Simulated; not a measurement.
# Cs2YCd2Se6, PBE: a self-consistent calculation at fixed positions

Program: an electronic-structure code (development build), plane waves with its own PAW datasets. The cell is a crystal's, with a point defect. It was generated, and needn't be a real material.

## Input

Lengths are in Å, energies in eV and positions fractional. Keys for the starting density, mixing and convergence are left out.

```yaml
crystal:
  lattice:
    - [4.188769, 0.009991, 0.03307]
    - [2.075741, -7.888813, 0.027201]
    - [-0.086323, 0.01492, -11.028975]
  atoms:
    - { symbol: Cs, position: [0.752578, 0.505221, 0.75553] }
    - { symbol: Cs, position: [0.260263, 0.473952, 0.254458] }
    - { symbol: "Y", position: [0.985687, 0.001753, 0.499406] }
    - { symbol: Cd, position: [0.450302, 0.101977, 0.746455] }
    - { symbol: Cd, position: [0.518667, 0.91773, 0.244162] }
    - { symbol: Se, position: [0.384076, 0.255501, 0.953624] }
    - { symbol: Se, position: [0.623433, 0.763789, 0.454673] }
    - { symbol: Se, position: [0.597833, 0.770704, 0.044056] }
    - { symbol: Se, position: [0.374333, 0.241643, 0.549277] }
    - { symbol: Se, position: [0.058433, 0.877584, 0.749577] }
    - { symbol: Se, position: [0.919241, 0.11277, 0.254783] }
kpoints:
  mp_grid: { grid: [5, 3, 2], shift: [0.0, 0.0, 0.0] }
magnetization:
  spin_polarized: false
scf:
  occupations: { method: fermi_dirac }
  lower_state_search: "off"
hamiltonian:
  pseudopotentials: { kind: paw }
  xc: pbe
basis:
  ecutwfc: 420
```

## Result

- Free energy: -64522.0336 eV per cell, -5865.6394 eV per atom (its zero depends on the PAW datasets)
- Energy extrapolated to zero smearing: -64521.8677 eV per cell
- Valence electrons: 165
- k-points at the start of the run: 16
- Spin: not polarised

Electrons near each atom are the smooth valence density's integral over a sphere (radii in Å: Cs 1.40, Y 1.40, Cd 1.40, Se 1.40). The spheres may overlap, only waves up to 11 Å⁻¹ are summed, and the values aren't ionic charges.

| Atom | Electrons |
|---|---|
| Cs 1 | 6.70 |
| Cs 2 | 6.70 |
| Y 3 | 8.83 |
| Cd 4 | 18.87 |
| Cd 5 | 18.90 |
| Se 6 | 14.76 |
| Se 7 | 15.05 |
| Se 8 | 14.75 |
| Se 9 | 15.13 |
| Se 10 | 14.93 |
| Se 11 | 15.04 |

Long-wave Fourier components of the smooth valence density, as its integral over the cell times exp(-iG·r), in electrons:

| h k l | d, Å | Re | Im |
|---|---|---|---|
| 0 0 1 | 11.028 | -10.2 | 0.57 |
| 0 1 0 | 7.894 | 51.8 | -2.48 |
| 0 1 -1 | 6.427 | -25.0 | 3.54 |
| 0 1 1 | 6.410 | 5.73 | -1.91 |
| 0 0 2 | 5.514 | -19.7 | -0.66 |
| 0 1 -2 | 4.526 | -26.6 | 4.79 |
| 0 1 2 | 4.514 | -26.4 | -0.46 |
| 1 0 0 | 4.053 | -38.9 | -1.99 |
| 1 1 0 | 4.043 | -35.0 | 2.57 |
| 0 2 0 | 3.947 | -19.4 | 4.57 |
| 1 0 -1 | 3.822 | -26.6 | -2.91 |
| 1 1 -1 | 3.816 | 14.8 | 0.29 |
| 1 0 1 | 3.787 | 9.03 | 0.31 |
| 1 1 1 | 3.777 | -24.3 | -1.94 |

This state isn't known to be the ground state.
